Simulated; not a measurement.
# In2Ni2Sr3, PBE: a self-consistent calculation at fixed positions

Program: an electronic-structure code (development build), plane waves with its own PAW datasets. The cell is disordered. It was generated, and needn't be a real material.

## Input

Lengths are in Å, energies in eV and positions fractional. Keys for the starting density, mixing and convergence are left out.

```yaml
crystal:
  lattice:
    - [6.325497, -0.339297, 0.227237]
    - [1.323686, 5.610695, 0.568122]
    - [0.196356, 0.226812, 5.869281]
  atoms:
    - { symbol: In, position: [0.285752, 0.113789, 0.42818] }
    - { symbol: In, position: [0.299486, 0.454135, 0.86273] }
    - { symbol: Ni, position: [0.706687, 0.227223, 0.754629] }
    - { symbol: Ni, position: [0.111066, 0.049895, 0.866796] }
    - { symbol: Sr, position: [0.549692, 0.812991, 0.059231] }
    - { symbol: Sr, position: [0.807977, 0.24238, 0.247165] }
    - { symbol: Sr, position: [0.887095, 0.68271, 0.574124] }
kpoints:
  mp_grid: { grid: [3, 3, 3], shift: [0.0, 0.5, 0.0] }
magnetization:
  spin_polarized: false
scf:
  occupations: { method: fermi_dirac }
  lower_state_search: "off"
hamiltonian:
  pseudopotentials: { kind: paw }
  xc: pbe
basis:
  ecutwfc: 420
```

## Result

- Free energy: -33506.5161 eV per cell, -4786.6452 eV per atom (its zero depends on the PAW datasets)
- Energy extrapolated to zero smearing: -33506.4284 eV per cell
- Valence electrons: 92
- k-points at the start of the run: 14
- Spin: not polarised

Electrons near each atom are the smooth valence density's integral over a sphere (radii in Å: In 1.40, Ni 1.38, Sr 1.40). The spheres may overlap, only waves up to 11 Å⁻¹ are summed, and the values aren't ionic charges.

| Atom | Electrons |
|---|---|
| In 1 | 11.41 |
| In 2 | 11.40 |
| Ni 3 | 17.33 |
| Ni 4 | 17.24 |
| Sr 5 | 8.10 |
| Sr 6 | 8.12 |
| Sr 7 | 8.05 |

Long-wave Fourier components of the smooth valence density, as its integral over the cell times exp(-iG·r), in electrons:

| h k l | d, Å | Re | Im |
|---|---|---|---|
| 1 0 0 | 6.230 | 3.71 | -1.25 |
| 0 0 1 | 5.811 | 9.36 | 25.5 |
| 0 1 0 | 5.647 | 16.1 | -25.5 |
| 1 1 0 | 4.597 | 11.1 | -7.26 |
| 0 1 1 | 4.350 | 13.4 | 0.94 |
| 1 0 1 | 4.343 | -1.97 | -0.07 |
| 1 0 -1 | 4.162 | -1.87 | -11.0 |
| 1 1 1 | 3.879 | 3.41 | 12.6 |
| 1 -1 0 | 3.866 | 4.08 | -5.48 |
| 0 1 -1 | 3.804 | -9.31 | -0.66 |
| 1 1 -1 | 3.382 | 22.0 | -19.9 |
| 1 -1 -1 | 3.320 | 2.57 | 13.4 |
| 1 -1 1 | 3.127 | 9.53 | 18.1 |
| 2 0 0 | 3.115 | -21.6 | -7.80 |

This state isn't known to be the ground state.
